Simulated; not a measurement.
# Al2S8BrBe, r2SCAN: a self-consistent calculation at fixed positions

Program: an electronic-structure code (development build), plane waves with its own PAW datasets. The cell is a crystal's, with a point defect. It was generated, and needn't be a real material.

## Input

Lengths are in Å, energies in eV and positions fractional. Keys for the starting density, mixing and convergence are left out.

```yaml
crystal:
  lattice:
    - [5.791178, -0.049449, -0.061414]
    - [-0.049978, 5.691384, 0.042593]
    - [-0.099073, 0.067983, 8.879817]
  atoms:
    - { symbol: Al, position: [0.482641, 0.997832, 0.507901] }
    - { symbol: S, position: [0.193026, 0.250535, 0.127047] }
    - { symbol: S, position: [0.805076, 0.7588, 0.115992] }
    - { symbol: S, position: [0.189436, 0.732566, 0.885152] }
    - { symbol: S, position: [0.785283, 0.263632, 0.874518] }
    - { symbol: Al, position: [0.017082, 0.988418, 0.992736] }
    - { symbol: S, position: [0.749451, 0.80624, 0.636682] }
    - { symbol: S, position: [0.245772, 0.215492, 0.627509] }
    - { symbol: S, position: [0.748712, 0.209431, 0.368361] }
    - { symbol: S, position: [0.257538, 0.790685, 0.379219] }
    - { symbol: Br, position: [0.99973, 0.487858, 0.98348] }
    - { symbol: Be, position: [0.975538, 0.995218, 0.492762] }
kpoints:
  mp_grid: { grid: [3, 3, 2], shift: [0.0, 0.0, 0.5] }
magnetization:
  spin_polarized: false
scf:
  occupations: { method: fermi_dirac }
  lower_state_search: "off"
hamiltonian:
  pseudopotentials: { kind: paw }
  xc: r2scan
basis:
  ecutwfc: 500
```

## Result

- Free energy: -11209.8226 eV per cell, -934.1519 eV per atom (its zero depends on the PAW datasets)
- Energy extrapolated to zero smearing: -11209.6910 eV per cell
- Valence electrons: 63
- k-points at the start of the run: 9
- Spin: not polarised

Electrons near each atom are the smooth valence density's integral over a sphere (radii in Å: Al 1.40, S 1.32, Br 1.40, Be 1.31). The spheres may overlap, only waves up to 11 Å⁻¹ are summed, and the values aren't ionic charges.

| Atom | Electrons |
|---|---|
| Al 1 | 2.88 |
| S 2 | 5.42 |
| S 3 | 5.38 |
| S 4 | 5.75 |
| S 5 | 5.52 |
| Al 6 | 3.14 |
| S 7 | 5.33 |
| S 8 | 5.27 |
| S 9 | 5.24 |
| S 10 | 5.31 |
| Br 11 | 7.10 |
| Be 12 | 2.04 |

Long-wave Fourier components of the smooth valence density, as its integral over the cell times exp(-iG·r), in electrons:

| h k l | d, Å | Re | Im |
|---|---|---|---|
| 0 0 1 | 8.877 | 4.88 | 0.94 |
| 1 0 0 | 5.790 | 12.4 | 0.13 |
| 0 1 0 | 5.690 | 4.21 | -0.32 |
| 1 0 -1 | 4.898 | 11.1 | 0.13 |
| 0 1 1 | 4.823 | -9.56 | -0.63 |
| 1 0 1 | 4.802 | 10.1 | 0.78 |
| 0 1 -1 | 4.759 | -9.06 | 1.07 |
| 0 0 2 | 4.439 | 7.95 | 0.81 |
| 1 -1 0 | 4.093 | -3.22 | 0.64 |
| 1 1 0 | 4.024 | -3.02 | 0.74 |
| 1 -1 -1 | 3.754 | -2.45 | -1.01 |
| 1 -1 1 | 3.681 | -2.15 | -0.14 |
| 1 1 -1 | 3.671 | -2.01 | 1.80 |
| 1 1 1 | 3.659 | -3.17 | -1.17 |

This state isn't known to be the ground state.
